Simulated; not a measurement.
# Rb2TeBr6, a composed functional: a self-consistent calculation at fixed positions

Program: an electronic-structure code (development build), plane waves with its own PAW datasets. The cell is a known structure type with other elements put in, then strained and with its atoms displaced. It was generated, and needn't be a real material.

## Input

Lengths are in Å, energies in eV and positions fractional. Keys for the starting density, mixing and convergence are left out.

```yaml
crystal:
  lattice:
    - [0.072657, 5.358967, 5.286216]
    - [5.367439, 0.118746, 5.240127]
    - [5.355031, 5.300469, 0.131155]
  atoms:
    - { symbol: Rb, position: [0.247426, 0.257033, 0.24956] }
    - { symbol: Rb, position: [0.760416, 0.74986, 0.741393] }
    - { symbol: Te, position: [0.003036, 0.998851, 0.998021] }
    - { symbol: Br, position: [0.760574, 0.241044, 0.239307] }
    - { symbol: Br, position: [0.243662, 0.758373, 0.239568] }
    - { symbol: Br, position: [0.241036, 0.761545, 0.75976] }
    - { symbol: Br, position: [0.765827, 0.235562, 0.758625] }
    - { symbol: Br, position: [0.234432, 0.239493, 0.765024] }
    - { symbol: Br, position: [0.769844, 0.757365, 0.233538] }
kpoints:
  mp_grid: { grid: [3, 3, 3], shift: [0.5, 0.5, 0.5] }
magnetization:
  spin_polarized: false
scf:
  occupations: { method: fermi_dirac, width: 0.0317 }
  lower_state_search: "off"
hamiltonian:
  pseudopotentials: { kind: paw }
  xc: { exchange: { rpbe: 0.29, b88: 0.71 }, correlation: pbe }
basis:
  ecutwfc: 420
```

## Result

- Free energy: -30321.9348 eV per cell, -3369.1039 eV per atom (its zero depends on the PAW datasets)
- Energy extrapolated to zero smearing: -30321.9348 eV per cell
- Valence electrons: 76
- k-points at the start of the run: 14
- Spin: not polarised

Electrons near each atom are the smooth valence density's integral over a sphere (radii in Å: Rb 1.40, Te 1.40, Br 1.40). The spheres may overlap, only waves up to 11 Å⁻¹ are summed, and the values aren't ionic charges.

| Atom | Electrons |
|---|---|
| Rb 1 | 7.45 |
| Rb 2 | 7.45 |
| Te 3 | 14.27 |
| Br 4 | 6.15 |
| Br 5 | 6.16 |
| Br 6 | 6.16 |
| Br 7 | 6.17 |
| Br 8 | 6.21 |
| Br 9 | 6.20 |

Long-wave Fourier components of the smooth valence density, as its integral over the cell times exp(-iG·r), in electrons:

| h k l | d, Å | Re | Im |
|---|---|---|---|
| 1 1 1 | 6.202 | 15.9 | -0.02 |
| 1 0 0 | 6.090 | 16.9 | -0.31 |
| 0 1 0 | 6.018 | 15.3 | 0.12 |
| 0 0 1 | 5.998 | 15.6 | 0.14 |
| 0 1 1 | 5.324 | 10.3 | 0.64 |
| 1 0 1 | 5.268 | 10.3 | 0.00 |
| 1 1 0 | 5.195 | 10.3 | 0.25 |
| 1 1 2 | 3.765 | 13.4 | 0.35 |
| 2 1 1 | 3.763 | 13.5 | -0.40 |
| 1 2 1 | 3.748 | 13.4 | -0.16 |
| 1 -1 0 | 3.724 | 13.4 | -0.14 |
| 1 0 -1 | 3.689 | 13.4 | -0.96 |
| 0 1 -1 | 3.638 | 13.3 | -0.80 |
| 1 2 2 | 3.235 | 8.49 | 0.23 |

This state isn't known to be the ground state.
